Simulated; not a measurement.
# N4Sr4, PBE: a self-consistent calculation at fixed positions

Program: an electronic-structure code (development build), plane waves with its own PAW datasets. The cell is strained, with displaced atoms. It was generated, and needn't be a real material.

## Input

Lengths are in Å, energies in eV and positions fractional. Keys for the starting density, mixing and convergence are left out.

```yaml
crystal:
  lattice:
    - [-0.017082, 3.628848, -0.064635]
    - [6.676835, -1.844601, -0.005591]
    - [0.585055, 0.111199, -6.690198]
  atoms:
    - { symbol: "N", position: [0.020925, 0.043219, 0.911728] }
    - { symbol: "N", position: [0.987821, 0.970911, 0.080856] }
    - { symbol: Sr, position: [0.327584, 0.703894, 0.905577] }
    - { symbol: Sr, position: [0.638524, 0.285459, 0.098938] }
    - { symbol: "N", position: [0.214386, 0.512752, 0.272587] }
    - { symbol: "N", position: [0.733317, 0.486448, 0.741964] }
    - { symbol: Sr, position: [0.135359, 0.295652, 0.625648] }
    - { symbol: Sr, position: [0.846804, 0.688186, 0.410866] }
kpoints:
  mp_grid: { grid: [5, 3, 3], shift: [0.5, 0.0, 0.0] }
magnetization:
  spin_polarized: false
scf:
  occupations: { method: gaussian, width: 0.1658 }
  lower_state_search: "off"
hamiltonian:
  pseudopotentials: { kind: paw }
  xc: pbe
basis:
  ecutwfc: 420
```

## Result

- Free energy: -15716.3110 eV per cell, -1964.5389 eV per atom (its zero depends on the PAW datasets)
- Energy extrapolated to zero smearing: -15716.2716 eV per cell
- Valence electrons: 60
- k-points at the start of the run: 23
- Spin: not polarised

Electrons near each atom are the smooth valence density's integral over a sphere (radii in Å: N 1.02, Sr 1.40). The spheres may overlap, only waves up to 11 Å⁻¹ are summed, and the values aren't ionic charges.

| Atom | Electrons |
|---|---|
| N 1 | 5.46 |
| N 2 | 5.44 |
| Sr 3 | 8.15 |
| Sr 4 | 8.15 |
| N 5 | 4.72 |
| N 6 | 4.77 |
| Sr 7 | 8.30 |
| Sr 8 | 8.31 |

Long-wave Fourier components of the smooth valence density, as the integral over the cell of the density times exp(-iG·r), in electrons:

| h k l | d, Å | Re | Im |
|---|---|---|---|
| 0 0 1 | 6.684 | 7.75 | 1.51 |
| 0 1 0 | 6.639 | -10.5 | -0.84 |
| 0 1 1 | 4.946 | 11.3 | -1.23 |
| 0 1 -1 | 4.505 | 6.28 | -0.94 |
| 1 -1 0 | 3.510 | 5.05 | -0.56 |
| 1 0 0 | 3.488 | 8.61 | -0.37 |
| 0 0 2 | 3.342 | 1.42 | 0.20 |
| 0 2 0 | 3.320 | -3.17 | -1.97 |
| 1 0 1 | 3.168 | -0.97 | -0.94 |
| 1 -1 1 | 3.119 | -6.03 | 1.50 |
| 0 1 2 | 3.103 | -7.75 | 1.05 |
| 1 -1 -1 | 3.096 | -0.94 | -1.53 |
| 0 2 1 | 3.090 | 2.87 | -0.61 |
| 1 0 -1 | 3.021 | -5.59 | -1.44 |

This state isn't known to be the ground state.
